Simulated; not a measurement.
# Si4Ir4Y4, a composed functional: a self-consistent calculation at fixed positions

Program: an electronic-structure code (development build), plane waves with its own PAW datasets. The cell is a known structure type with other elements put in, at an estimated volume. It was generated, and needn't be a real material.

## Input

Lengths are in Å, energies in eV and positions fractional. Keys for the starting density, mixing and convergence are left out.

```yaml
crystal:
  lattice:
    - [6.83898146, 0.0, 0.0]
    - [0.0, 4.21560435, 0.0]
    - [0.0, 0.0, 7.52580838]
  atoms:
    - { symbol: Si, position: [0.7038, 0.25, 0.3897] }
    - { symbol: Si, position: [0.7962, 0.75, 0.8897] }
    - { symbol: Si, position: [0.2038, 0.25, 0.1103] }
    - { symbol: Si, position: [0.2962, 0.75, 0.6103] }
    - { symbol: Ir, position: [0.343, 0.25, 0.43484] }
    - { symbol: Ir, position: [0.157, 0.75, 0.93484] }
    - { symbol: Ir, position: [0.843, 0.25, 0.06516] }
    - { symbol: Ir, position: [0.657, 0.75, 0.56516] }
    - { symbol: "Y", position: [0.9937, 0.25, 0.6863] }
    - { symbol: "Y", position: [0.5063, 0.75, 0.1863] }
    - { symbol: "Y", position: [0.4937, 0.25, 0.8137] }
    - { symbol: "Y", position: [0.0063, 0.75, 0.3137] }
kpoints:
  mp_grid: { grid: [3, 4, 3], shift: [0.5, 0.0, 0.0] }
magnetization:
  spin_polarized: false
scf:
  occupations: { method: gaussian, width: 0.0393 }
  lower_state_search: "off"
hamiltonian:
  pseudopotentials: { kind: paw }
  xc: { exchange: { slater: 0.36, b88: 0.64 }, correlation: lda }
basis:
  ecutwfc: 420
```

## Result

- Free energy: -65633.8016 eV per cell, -5469.4835 eV per atom (its zero depends on the PAW datasets)
- Energy extrapolated to zero smearing: -65633.7990 eV per cell
- Valence electrons: 128
- k-points at the start of the run: 12
- Spin: not polarised

Electrons near each atom are the smooth valence density's integral over a sphere (radii in Å: Si 1.40, Ir 1.40, Y 1.40). The spheres may overlap, only waves up to 11 Å⁻¹ are summed, and the values aren't ionic charges.

| Atom | Electrons |
|---|---|
| Si 1 | 3.70 |
| Si 2 | 3.70 |
| Si 3 | 3.70 |
| Si 4 | 3.70 |
| Ir 5 | 16.13 |
| Ir 6 | 16.13 |
| Ir 7 | 16.13 |
| Ir 8 | 16.13 |
| Y 9 | 9.01 |
| Y 10 | 9.01 |
| Y 11 | 9.01 |
| Y 12 | 9.01 |

Long-wave Fourier components of the smooth valence density, as its integral over the cell times exp(-iG·r), in electrons:

| h k l | d, Å | Re | Im |
|---|---|---|---|
| 1 0 1 | 5.061 | 17.9 | 0.00 |
| 1 0 -1 | 5.061 | 17.9 | 0.00 |
| 0 0 2 | 3.763 | 15.6 | 0.00 |
| 0 1 1 | 3.678 | 0.54 | 0.00 |
| 0 1 -1 | 3.678 | -0.54 | 0.00 |
| 2 0 0 | 3.420 | 1.33 | 0.00 |
| 1 0 2 | 3.297 | 21.9 | 0.00 |
| 1 0 -2 | 3.297 | -21.9 | 0.00 |
| 1 1 1 | 3.239 | 28.6 | 0.00 |
| 1 1 -1 | 3.239 | 28.6 | 0.00 |
| 1 -1 1 | 3.239 | -28.6 | 0.00 |
| 1 -1 -1 | 3.239 | -28.6 | 0.00 |
| 2 0 1 | 3.113 | 11.8 | 0.00 |
| 2 0 -1 | 3.113 | -11.8 | 0.00 |

This state isn't known to be the ground state.
